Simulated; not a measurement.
# Rh4Tm2, r2SCAN: a self-consistent calculation at fixed positions

Program: an electronic-structure code (development build), plane waves with its own PAW datasets. The cell is a known structure type with other elements put in, at an estimated volume. It was generated, and needn't be a real material.

## Input

Lengths are in Å, energies in eV and positions fractional. Keys for the starting density, mixing and convergence are left out.

```yaml
crystal:
  lattice:
    - [0.0, 3.730344, 3.730344]
    - [3.730344, 0.0, 3.730344]
    - [3.730344, 3.730344, 0.0]
  atoms:
    - { symbol: Rh, position: [0.625, 0.625, 0.625] }
    - { symbol: Rh, position: [0.125, 0.625, 0.625] }
    - { symbol: Rh, position: [0.625, 0.625, 0.125] }
    - { symbol: Rh, position: [0.625, 0.125, 0.625] }
    - { symbol: Tm, position: [0.0, 0.0, 0.0] }
    - { symbol: Tm, position: [0.25, 0.25, 0.25] }
kpoints:
  mp_grid: { grid: [4, 4, 4], shift: [0.0, 0.0, 0.0] }
magnetization:
  spin_polarized: false
scf:
  occupations: { method: fermi_dirac }
  lower_state_search: standard
hamiltonian:
  pseudopotentials: { kind: paw }
  xc: r2scan
basis:
  ecutwfc: 500
```

## Result

- Free energy: -51508.8739 eV per cell, -8584.8123 eV per atom (its zero depends on the PAW datasets)
- Energy extrapolated to zero smearing: -51508.4803 eV per cell
- Valence electrons: 114
- k-points at the start of the run: 36 (the crystal's symmetry wasn't imposed)
- Spin: not polarised

Electrons near each atom are the smooth valence density's integral over a sphere (radii in Å: Rh 1.40, Tm 1.40). The spheres may overlap, only waves up to 11 Å⁻¹ are summed, and the values aren't ionic charges.

| Atom | Electrons |
|---|---|
| Rh 1 | 16.46 |
| Rh 2 | 16.46 |
| Rh 3 | 16.46 |
| Rh 4 | 16.46 |
| Tm 5 | 20.92 |
| Tm 6 | 20.92 |

Long-wave Fourier components of the smooth valence density, as its integral over the cell times exp(-iG·r), in electrons:

| h k l | d, Å | Re | Im |
|---|---|---|---|
| 0 1 0 | 4.307 | -0.40 | 0.40 |
| 1 0 0 | 4.307 | -0.40 | 0.40 |
| 1 1 1 | 4.307 | -0.40 | -0.40 |
| 0 0 1 | 4.307 | -0.40 | 0.40 |
| 0 1 -1 | 2.638 | 28.9 | 0.00 |
| 1 0 -1 | 2.638 | 28.9 | 0.00 |
| 1 1 2 | 2.638 | 28.9 | 0.00 |
| 1 2 1 | 2.638 | 28.9 | 0.00 |
| 1 -1 0 | 2.638 | 28.9 | 0.00 |
| 2 1 1 | 2.638 | 28.9 | 0.00 |
| 0 1 2 | 2.249 | 24.1 | 24.1 |
| 0 2 1 | 2.249 | 24.1 | 24.1 |
| 1 0 2 | 2.249 | 24.1 | 24.1 |
| 1 2 2 | 2.249 | 24.1 | -24.1 |

This state isn't known to be the ground state.
